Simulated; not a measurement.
# EuS2Rb, a composed functional: a self-consistent calculation at fixed positions

Program: an electronic-structure code (development build), plane waves with its own PAW datasets. The cell is a known structure type with other elements put in, at an estimated volume. It was generated, and needn't be a real material.

## Input

Lengths are in Å, energies in eV and positions fractional. Keys for the starting density, mixing and convergence are left out.

```yaml
crystal:
  lattice:
    - [2.094844, 3.628373, 0.0]
    - [-2.094844, 3.628373, 0.0]
    - [0.0, -2.418915, 7.872001]
  atoms:
    - { symbol: Eu, position: [0.5, 0.5, 0.5], spin: 7.0 }
    - { symbol: S, position: [0.2312, 0.2312, 0.6936] }
    - { symbol: S, position: [0.7688, 0.7688, 0.3064] }
    - { symbol: Rb, position: [0.0, 0.0, 0.0] }
kpoints:
  mp_grid: { grid: [3, 3, 1], shift: [0, 0, 0] }
magnetization:
  spin_polarized: true
scf:
  occupations: { method: fermi_dirac }
hamiltonian:
  pseudopotentials: { kind: paw }
  xc:
    exchange: pbe
    correlation: pbe
    exx: { coeff: 0.214, omega: 0.205 }
basis:
  ecutwfc: 420
```

## Result

The hybrid ran on the mesh above. Its free energy and density were then corrected to a 5×5×3 mesh, by adding the change that a PBE run showed between the two meshes.

- Free energy: -13849.3310 eV per cell, -3462.3327 eV per atom (its zero depends on the PAW datasets)
- Valence electrons: 38
- k-points at the start of the run: 4
- Spin: collinear
- Total spin moment of the cell: about 6.0 μB

Electrons near each atom are the smooth valence density's integral over a sphere (radii in Å: Eu 1.40, S 1.32, Rb 1.40). The spheres may overlap, only waves up to 11 Å⁻¹ are summed, and the values aren't ionic charges. The spin moments are the program's own, from other spheres that don't overlap.

| Atom | Electrons | Spin moment, μB |
|---|---|---|
| Eu 1 | 14.53 | 6.16 |
| S 2 | 5.35 | -0.10 |
| S 3 | 5.35 | -0.10 |
| Rb 4 | 7.46 | -0.01 |

Long-wave Fourier components of the smooth valence density, as its integral over the cell times exp(-iG·r), in electrons:

| h k l | d, Å | Re | Im |
|---|---|---|---|
| 0 0 1 | 7.872 | -11.3 | 0.00 |
| 0 0 2 | 3.936 | 11.2 | 0.00 |
| 1 1 -1 | 3.586 | -4.97 | 0.00 |
| 0 1 0 | 3.586 | -4.97 | 0.00 |
| 1 0 0 | 3.586 | -4.97 | 0.00 |
| 0 1 -1 | 3.468 | 9.07 | 0.00 |
| 1 0 -1 | 3.468 | 9.07 | 0.00 |
| 1 1 0 | 3.468 | 9.07 | 0.00 |
| 1 1 -2 | 3.091 | 19.2 | 0.00 |
| 0 1 1 | 3.091 | 19.2 | 0.00 |
| 1 0 1 | 3.091 | 19.2 | 0.00 |
| 0 1 -2 | 2.877 | -2.47 | 0.00 |
| 1 0 -2 | 2.877 | -2.47 | 0.00 |
| 1 1 1 | 2.877 | -2.47 | 0.00 |

This state isn't known to be the ground state.
